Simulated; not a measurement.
# Ca2Ti2N4, PBE: a self-consistent calculation at fixed positions

Program: an electronic-structure code (development build), plane waves with its own PAW datasets. The cell is disordered. It was generated, and needn't be a real material.

## Input

Lengths are in Å, energies in eV and positions fractional. Keys for the starting density, mixing and convergence are left out.

```yaml
crystal:
  lattice:
    - [5.29085, -0.06714, -0.112371]
    - [1.094859, 4.49645, -0.627721]
    - [0.598445, 0.211942, 4.982365]
  atoms:
    - { symbol: Ca, position: [0.783967, 0.304487, 0.427721] }
    - { symbol: Ca, position: [0.022345, 0.679402, 0.044184] }
    - { symbol: Ti, position: [0.337874, 0.112741, 0.235701] }
    - { symbol: Ti, position: [0.535753, 0.884737, 0.70431] }
    - { symbol: "N", position: [0.155582, 0.768741, 0.5914] }
    - { symbol: "N", position: [0.605567, 0.556324, 0.028691] }
    - { symbol: "N", position: [0.850941, 0.139613, 0.864765] }
    - { symbol: "N", position: [0.377839, 0.592592, 0.315145] }
kpoints:
  mp_grid: { grid: [4, 4, 4], shift: [0.5, 0.5, 0.5] }
magnetization:
  spin_polarized: false
scf:
  occupations: { method: fermi_dirac }
  lower_state_search: "off"
hamiltonian:
  pseudopotentials: { kind: paw }
  xc: pbe
basis:
  ecutwfc: 420
```

## Result

- Free energy: -10163.2465 eV per cell, -1270.4058 eV per atom (its zero depends on the PAW datasets)
- Energy extrapolated to zero smearing: -10163.1299 eV per cell
- Valence electrons: 64
- k-points at the start of the run: 32
- Spin: not polarised

Electrons near each atom are the smooth valence density's integral over a sphere (radii in Å: Ca 1.40, Ti 1.40, N 1.02). The spheres may overlap, only waves up to 11 Å⁻¹ are summed, and the values aren't ionic charges.

| Atom | Electrons |
|---|---|
| Ca 1 | 8.72 |
| Ca 2 | 8.69 |
| Ti 3 | 10.76 |
| Ti 4 | 10.76 |
| N 5 | 4.54 |
| N 6 | 4.58 |
| N 7 | 4.49 |
| N 8 | 4.74 |

Long-wave Fourier components of the smooth valence density, as its integral over the cell times exp(-iG·r), in electrons:

| h k l | d, Å | Re | Im |
|---|---|---|---|
| 1 0 0 | 5.122 | -6.82 | 0.04 |
| 0 0 1 | 4.979 | 0.46 | -4.89 |
| 0 1 0 | 4.532 | 4.26 | 4.49 |
| 1 1 0 | 3.871 | 1.43 | -4.37 |
| 1 0 1 | 3.796 | -4.07 | 0.53 |
| 0 1 -1 | 3.511 | 6.30 | -2.49 |
| 1 0 -1 | 3.381 | 12.9 | 0.12 |
| 0 1 1 | 3.212 | -11.4 | 10.7 |
| 1 1 1 | 3.072 | -4.24 | 4.50 |
| 1 -1 0 | 3.059 | -11.5 | -3.45 |
| 1 1 -1 | 3.040 | -5.13 | 4.27 |
| 1 -1 1 | 2.771 | -4.89 | -8.93 |
| 2 0 0 | 2.561 | 2.03 | 3.77 |
| 2 1 0 | 2.492 | 12.8 | 17.3 |

This state isn't known to be the ground state.
